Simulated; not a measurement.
# In2Nb2O8, PBE with spin-orbit coupling: a self-consistent calculation at fixed positions

Program: an electronic-structure code (development build), plane waves with its own PAW datasets. The cell is strained, with displaced atoms. It was generated, and needn't be a real material.

## Input

Lengths are in Å, energies in eV and positions fractional. Keys for the starting density, mixing and convergence are left out.

```yaml
crystal:
  lattice:
    - [5.243476, -0.005886, -0.036063]
    - [-0.006603, 5.818351, -0.022966]
    - [-0.131098, -0.019131, 4.845757]
  atoms:
    - { symbol: In, position: [0.253949, 0.309461, 0.500325] }
    - { symbol: In, position: [0.763955, 0.691433, 0.498283] }
    - { symbol: Nb, position: [0.256629, 0.820499, 0.99257] }
    - { symbol: Nb, position: [0.746715, 0.178685, 0.995059] }
    - { symbol: O, position: [0.903568, 0.385172, 0.258021] }
    - { symbol: O, position: [0.604252, 0.375533, 0.73782] }
    - { symbol: O, position: [0.101299, 0.621836, 0.740711] }
    - { symbol: O, position: [0.399617, 0.613547, 0.250534] }
    - { symbol: O, position: [0.438905, 0.102137, 0.226905] }
    - { symbol: O, position: [0.06425, 0.097101, 0.776644] }
    - { symbol: O, position: [0.565434, 0.897268, 0.781946] }
    - { symbol: O, position: [0.937147, 0.90842, 0.223955] }
kpoints:
  mp_grid: { grid: [4, 3, 4], shift: [0.0, 0.0, 0.0] }
magnetization:
  noncollinear: true
  spin_orbit: true
scf:
  occupations: { method: cold, width: 0.0382 }
hamiltonian:
  pseudopotentials: { kind: paw_fr }
  xc: pbe
basis:
  ecutwfc: 420
```

## Result

- Free energy: -24852.2402 eV per cell, -2071.0200 eV per atom (its zero depends on the PAW datasets)
- Energy extrapolated to zero smearing: -24852.2402 eV per cell
- Valence electrons: 100
- k-points at the start of the run: 26
- Spin: spinor wavefunctions, with every site's spin moment under 0.01 μB

Electrons near each atom are the smooth valence density's integral over a sphere (radii in Å: In 1.40, Nb 1.40, O 0.95). The spheres may overlap, only waves up to 11 Å⁻¹ are summed, and the values aren't ionic charges.

| Atom | Electrons |
|---|---|
| In 1 | 11.57 |
| In 2 | 11.54 |
| Nb 3 | 12.01 |
| Nb 4 | 11.97 |
| O 5 | 5.73 |
| O 6 | 5.76 |
| O 7 | 5.78 |
| O 8 | 5.72 |
| O 9 | 5.74 |
| O 10 | 5.73 |
| O 11 | 5.75 |
| O 12 | 5.72 |

Long-wave Fourier components of the smooth valence density, as its integral over the cell times exp(-iG·r), in electrons:

| h k l | d, Å | Re | Im |
|---|---|---|---|
| 0 1 0 | 5.818 | 3.00 | -0.21 |
| 1 0 0 | 5.241 | 0.19 | 0.03 |
| 0 0 1 | 4.845 | 1.64 | 0.51 |
| 1 -1 0 | 3.899 | -2.17 | -0.62 |
| 1 1 0 | 3.889 | 1.64 | 1.17 |
| 0 1 -1 | 3.738 | 17.0 | -0.18 |
| 0 1 1 | 3.708 | 16.2 | 0.91 |
| 1 0 -1 | 3.619 | -1.32 | -0.09 |
| 1 0 1 | 3.499 | -1.10 | 0.00 |
| 1 1 -1 | 3.079 | 25.5 | -1.80 |
| 1 -1 -1 | 3.067 | -25.8 | 2.33 |
| 1 -1 1 | 3.008 | -24.2 | 0.66 |
| 1 1 1 | 2.989 | 24.6 | -0.39 |
| 0 2 0 | 2.909 | -11.7 | -0.07 |

This state isn't known to be the ground state.
